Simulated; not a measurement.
# Ge4Ag2Fe4, a composed functional: a self-consistent calculation at fixed positions

Program: an electronic-structure code (development build), plane waves with its own PAW datasets. The cell is a known structure type with other elements put in, at an estimated volume. It was generated, and needn't be a real material.

## Input

Lengths are in Å, energies in eV and positions fractional. Keys for the starting density, mixing and convergence are left out.

```yaml
crystal:
  lattice:
    - [5.101386, 0.0, 0.0]
    - [0.0, 4.068402, 0.0]
    - [0.0, 0.0, 6.944977]
  atoms:
    - { symbol: Ge, position: [0.25, 0.5, 0.803] }
    - { symbol: Ge, position: [0.75, 0.5, 0.197] }
    - { symbol: Ag, position: [0.0, 0.0, 0.0] }
    - { symbol: Ag, position: [0.5, 0.0, 0.0] }
    - { symbol: Fe, position: [0.25, 0.5, 0.154] }
    - { symbol: Fe, position: [0.75, 0.5, 0.846] }
    - { symbol: Fe, position: [0.0, 0.5, 0.5] }
    - { symbol: Fe, position: [0.5, 0.5, 0.5] }
    - { symbol: Ge, position: [0.25, 0.0, 0.374] }
    - { symbol: Ge, position: [0.75, 0.0, 0.626] }
kpoints:
  mp_grid: { grid: [2, 3, 2], shift: [0, 0, 0] }
magnetization:
  spin_polarized: false
scf:
  occupations: { method: fermi_dirac }
hamiltonian:
  pseudopotentials: { kind: paw }
  xc:
    exchange: pbe
    correlation: pbe
    exx: { coeff: 0.254, omega: 0.279 }
basis:
  ecutwfc: 420
```

## Result

The hybrid ran on the mesh above. Its free energy and density were then corrected to a 4×5×3 mesh, by adding the change that a PBE run showed between the two meshes.

- Free energy: -50279.6825 eV per cell, -5027.9682 eV per atom (its zero depends on the PAW datasets)
- Valence electrons: 158
- k-points at the start of the run: 8
- Spin: not polarised

Electrons near each atom are the smooth valence density's integral over a sphere (radii in Å: Ge 1.40, Ag 1.40, Fe 1.40). The spheres may overlap, only waves up to 11 Å⁻¹ are summed, and the values aren't ionic charges.

| Atom | Electrons |
|---|---|
| Ge 1 | 13.10 |
| Ge 2 | 13.10 |
| Ag 3 | 18.45 |
| Ag 4 | 18.45 |
| Fe 5 | 16.02 |
| Fe 6 | 16.02 |
| Fe 7 | 16.02 |
| Fe 8 | 16.02 |
| Ge 9 | 12.98 |
| Ge 10 | 12.98 |

Long-wave Fourier components of the smooth valence density, as its integral over the cell times exp(-iG·r), in electrons:

| h k l | d, Å | Re | Im |
|---|---|---|---|
| 0 0 1 | 6.945 | 12.3 | 0.00 |
| 1 0 1 | 4.111 | -16.7 | 0.00 |
| 1 0 -1 | 4.111 | 16.7 | 0.00 |
| 0 1 0 | 4.068 | -23.0 | 0.00 |
| 0 1 1 | 3.510 | 17.2 | 0.00 |
| 0 1 -1 | 3.510 | 17.2 | 0.00 |
| 0 0 2 | 3.473 | 27.2 | 0.00 |
| 1 1 1 | 2.892 | -12.8 | 0.00 |
| 1 1 -1 | 2.892 | 12.8 | 0.00 |
| 1 -1 1 | 2.892 | -12.8 | 0.00 |
| 1 -1 -1 | 2.892 | 12.8 | 0.00 |
| 1 0 2 | 2.871 | 9.31 | 0.00 |
| 1 0 -2 | 2.871 | -9.31 | 0.00 |
| 0 1 2 | 2.641 | 23.1 | 0.00 |

This state isn't known to be the ground state.
